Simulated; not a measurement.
# K2Gd2S4, PBE: a self-consistent calculation at fixed positions

Program: an electronic-structure code (development build), plane waves with its own PAW datasets. The cell is strained, with displaced atoms. It was generated, and needn't be a real material.

## Input

Lengths are in Å, energies in eV and positions fractional. Keys for the starting density, mixing and convergence are left out.

```yaml
crystal:
  lattice:
    - [6.083132, 3.714996, -0.018605]
    - [-1.9915, 3.652277, -0.066074]
    - [2.07024, 1.126174, 7.128537]
  atoms:
    - { symbol: K, position: [0.015935, 0.974652, 0.968556] }
    - { symbol: K, position: [0.520007, 0.54778, 0.985839] }
    - { symbol: Gd, position: [0.00743, 0.496018, 0.476843] }
    - { symbol: Gd, position: [0.498016, 0.003119, 0.51718] }
    - { symbol: S, position: [0.234829, 0.522775, 0.776392] }
    - { symbol: S, position: [0.760545, 0.023146, 0.721612] }
    - { symbol: S, position: [0.222538, 0.016887, 0.279483] }
    - { symbol: S, position: [0.72905, 0.527056, 0.309383] }
kpoints:
  mp_grid: { grid: [3, 4, 3], shift: [0.0, 0.5, 0.0] }
magnetization:
  spin_polarized: false
scf:
  occupations: { method: fermi_dirac }
  lower_state_search: "off"
hamiltonian:
  pseudopotentials: { kind: paw }
  xc: pbe
basis:
  ecutwfc: 420
```

## Result

- Free energy: -25346.9178 eV per cell, -3168.3647 eV per atom (its zero depends on the PAW datasets)
- Energy extrapolated to zero smearing: -25346.0672 eV per cell
- Valence electrons: 78
- k-points at the start of the run: 18
- Spin: not polarised

Electrons near each atom are the smooth valence density's integral over a sphere (radii in Å: K 1.40, Gd 1.40, S 1.32). The spheres may overlap, only waves up to 11 Å⁻¹ are summed, and the values aren't ionic charges.

| Atom | Electrons |
|---|---|
| K 1 | 7.99 |
| K 2 | 7.89 |
| Gd 3 | 15.78 |
| Gd 4 | 15.73 |
| S 5 | 5.33 |
| S 6 | 5.33 |
| S 7 | 5.35 |
| S 8 | 5.37 |

Long-wave Fourier components of the smooth valence density, as its integral over the cell times exp(-iG·r), in electrons:

| h k l | d, Å | Re | Im |
|---|---|---|---|
| 0 0 1 | 7.132 | -19.0 | 2.02 |
| 1 0 0 | 6.763 | 1.10 | -0.71 |
| 1 0 1 | 5.915 | -0.13 | -4.04 |
| 1 0 -1 | 4.285 | 0.27 | 0.94 |
| 0 1 0 | 4.153 | 0.24 | 2.56 |
| 1 0 2 | 3.661 | 0.18 | 7.51 |
| 0 1 -1 | 3.640 | -0.39 | -0.26 |
| 1 1 0 | 3.632 | -11.8 | -1.81 |
| 0 0 2 | 3.566 | 21.9 | 7.69 |
| 0 1 1 | 3.540 | -0.69 | 6.53 |
| 2 0 1 | 3.509 | -12.0 | -0.64 |
| 1 -1 0 | 3.453 | -11.3 | 0.22 |
| 1 1 1 | 3.436 | 21.1 | 2.22 |
| 2 0 0 | 3.382 | 21.3 | -5.44 |

This state isn't known to be the ground state.
